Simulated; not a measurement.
# Si4Li4Ga4, LDA: a self-consistent calculation at fixed positions

Program: an electronic-structure code (development build), plane waves with its own PAW datasets. The cell is strained, with displaced atoms. It was generated, and needn't be a real material.

## Input

Lengths are in Å, energies in eV and positions fractional. Keys for the starting density, mixing and convergence are left out.

```yaml
crystal:
  lattice:
    - [-5.781028, -0.130087, -0.050222]
    - [0.050222, 0.094573, 6.020446]
    - [2.99549, 6.107813, -2.890539]
  atoms:
    - { symbol: Si, position: [0.736573, 0.728426, 0.496413] }
    - { symbol: Si, position: [0.252377, 0.276415, 0.499643] }
    - { symbol: Si, position: [0.008208, 0.518111, 0.00855] }
    - { symbol: Si, position: [0.532574, 0.997452, 0.016159] }
    - { symbol: Li, position: [0.023861, 0.984605, 0.014751] }
    - { symbol: Li, position: [0.502071, 0.510641, 0.996472] }
    - { symbol: Li, position: [0.770933, 0.270541, 0.468859] }
    - { symbol: Li, position: [0.253385, 0.720332, 0.482151] }
    - { symbol: Ga, position: [0.85148, 0.337072, 0.236057] }
    - { symbol: Ga, position: [0.370662, 0.842329, 0.237121] }
    - { symbol: Ga, position: [0.660322, 0.626742, 0.752935] }
    - { symbol: Ga, position: [0.160143, 0.119915, 0.738219] }
kpoints:
  mp_grid: { grid: [4, 4, 3], shift: [0.5, 0.0, 0.0] }
magnetization:
  spin_polarized: false
scf:
  occupations: { method: fermi_dirac }
  lower_state_search: "off"
hamiltonian:
  pseudopotentials: { kind: paw }
  xc: lda
basis:
  ecutwfc: 420
```

## Result

- Free energy: -18069.8576 eV per cell, -1505.8215 eV per atom (its zero depends on the PAW datasets)
- Energy extrapolated to zero smearing: -18069.8452 eV per cell
- Valence electrons: 80
- k-points at the start of the run: 24
- Spin: not polarised

Electrons near each atom are the smooth valence density's integral over a sphere (radii in Å: Si 1.40, Li 1.40, Ga 1.40). The spheres may overlap, only waves up to 11 Å⁻¹ are summed, and the values aren't ionic charges.

| Atom | Electrons |
|---|---|
| Si 1 | 3.22 |
| Si 2 | 3.21 |
| Si 3 | 3.24 |
| Si 4 | 3.31 |
| Li 5 | 2.83 |
| Li 6 | 2.86 |
| Li 7 | 3.01 |
| Li 8 | 2.84 |
| Ga 9 | 12.39 |
| Ga 10 | 12.29 |
| Ga 11 | 12.33 |
| Ga 12 | 12.04 |

Long-wave Fourier components of the smooth valence density, as the integral over the cell of the density times exp(-iG·r), in electrons:

| h k l | d, Å | Re | Im |
|---|---|---|---|
| 0 0 1 | 6.083 | 1.34 | -1.44 |
| 0 1 0 | 5.461 | -0.93 | 0.89 |
| 0 1 -1 | 5.329 | 1.46 | 1.66 |
| 1 0 -1 | 5.308 | -1.67 | 0.31 |
| 1 0 0 | 5.133 | -0.99 | 0.93 |
| 1 -1 0 | 4.201 | -0.37 | -1.46 |
| 1 1 -1 | 4.134 | 0.19 | 10.9 |
| 1 -1 -1 | 3.546 | -7.84 | -39.8 |
| 1 1 -2 | 3.435 | 3.80 | 36.8 |
| 0 1 1 | 3.412 | -0.20 | 0.86 |
| 1 1 0 | 3.404 | 3.79 | -37.4 |
| 1 0 -2 | 3.389 | 2.69 | 0.09 |
| 1 -1 1 | 3.374 | 6.82 | 38.2 |
| 0 1 -2 | 3.316 | -0.53 | 2.42 |

This state isn't known to be the ground state.
